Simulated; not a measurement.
# O6Si2Cs2Na4, a composed functional: a self-consistent calculation at fixed positions

Program: an electronic-structure code (development build), plane waves with its own PAW datasets. The cell is a known structure type with other elements put in, at an estimated volume. It was generated, and needn't be a real material.

## Input

Lengths are in Å, energies in eV and positions fractional. Keys for the starting density, mixing and convergence are left out.

```yaml
crystal:
  lattice:
    - [6.417086, 0.0, 0.0]
    - [0.0, 5.939029, 0.0]
    - [0.0, 0.0, 5.738422]
  atoms:
    - { symbol: O, position: [0.25, 0.9556, 0.6512] }
    - { symbol: O, position: [0.25, 0.5444, 0.6512] }
    - { symbol: O, position: [0.75, 0.0444, 0.3488] }
    - { symbol: O, position: [0.75, 0.4556, 0.3488] }
    - { symbol: Si, position: [0.25, 0.75, 0.7817] }
    - { symbol: Si, position: [0.75, 0.25, 0.2183] }
    - { symbol: O, position: [0.25, 0.75, 0.0279] }
    - { symbol: O, position: [0.75, 0.25, 0.9721] }
    - { symbol: Cs, position: [0.75, 0.75, 0.8694] }
    - { symbol: Cs, position: [0.25, 0.25, 0.1306] }
    - { symbol: Na, position: [0.482, 0.75, 0.3581] }
    - { symbol: Na, position: [0.018, 0.75, 0.3581] }
    - { symbol: Na, position: [0.982, 0.25, 0.6419] }
    - { symbol: Na, position: [0.518, 0.25, 0.6419] }
kpoints:
  mp_grid: { grid: [3, 3, 3], shift: [0.5, 0.0, 0.0] }
magnetization:
  spin_polarized: false
scf:
  occupations: { method: fermi_dirac }
  lower_state_search: "off"
hamiltonian:
  pseudopotentials: { kind: paw }
  xc: { exchange: b88, correlation: lyp }
basis:
  ecutwfc: 420
```

## Result

- Free energy: -22034.7025 eV per cell, -1573.9073 eV per atom (its zero depends on the PAW datasets)
- Energy extrapolated to zero smearing: -22034.6466 eV per cell
- Valence electrons: 98
- k-points at the start of the run: 8
- Spin: not polarised

Electrons near each atom are the smooth valence density's integral over a sphere (radii in Å: O 0.95, Si 1.40, Cs 1.40, Na 1.40). The spheres may overlap, only waves up to 11 Å⁻¹ are summed, and the values aren't ionic charges.

| Atom | Electrons |
|---|---|
| O 1 | 5.96 |
| O 2 | 5.96 |
| O 3 | 5.96 |
| O 4 | 5.96 |
| Si 5 | 9.61 |
| Si 6 | 9.61 |
| O 7 | 5.98 |
| O 8 | 5.98 |
| Cs 9 | 6.75 |
| Cs 10 | 6.75 |
| Na 11 | 8.37 |
| Na 12 | 8.37 |
| Na 13 | 8.37 |
| Na 14 | 8.37 |

Long-wave Fourier components of the smooth valence density, as its integral over the cell times exp(-iG·r), in electrons:

| h k l | d, Å | Re | Im |
|---|---|---|---|
| 0 0 1 | 5.738 | -12.4 | 0.00 |
| 1 1 0 | 4.359 | 14.0 | 0.00 |
| 1 -1 0 | 4.359 | -14.0 | 0.00 |
| 1 0 1 | 4.278 | 9.53 | 0.00 |
| 1 0 -1 | 4.278 | -9.53 | 0.00 |
| 0 1 1 | 4.127 | 9.34 | 0.00 |
| 0 1 -1 | 4.127 | -9.34 | 0.00 |
| 1 1 1 | 3.471 | -0.06 | 0.00 |
| 1 1 -1 | 3.471 | -0.06 | 0.00 |
| 1 -1 1 | 3.471 | 0.06 | 0.00 |
| 1 -1 -1 | 3.471 | 0.06 | 0.00 |
| 2 0 0 | 3.208 | -11.2 | 0.00 |
| 0 2 0 | 2.970 | -28.0 | 0.00 |
| 0 0 2 | 2.869 | -4.84 | 0.00 |

This state isn't known to be the ground state.
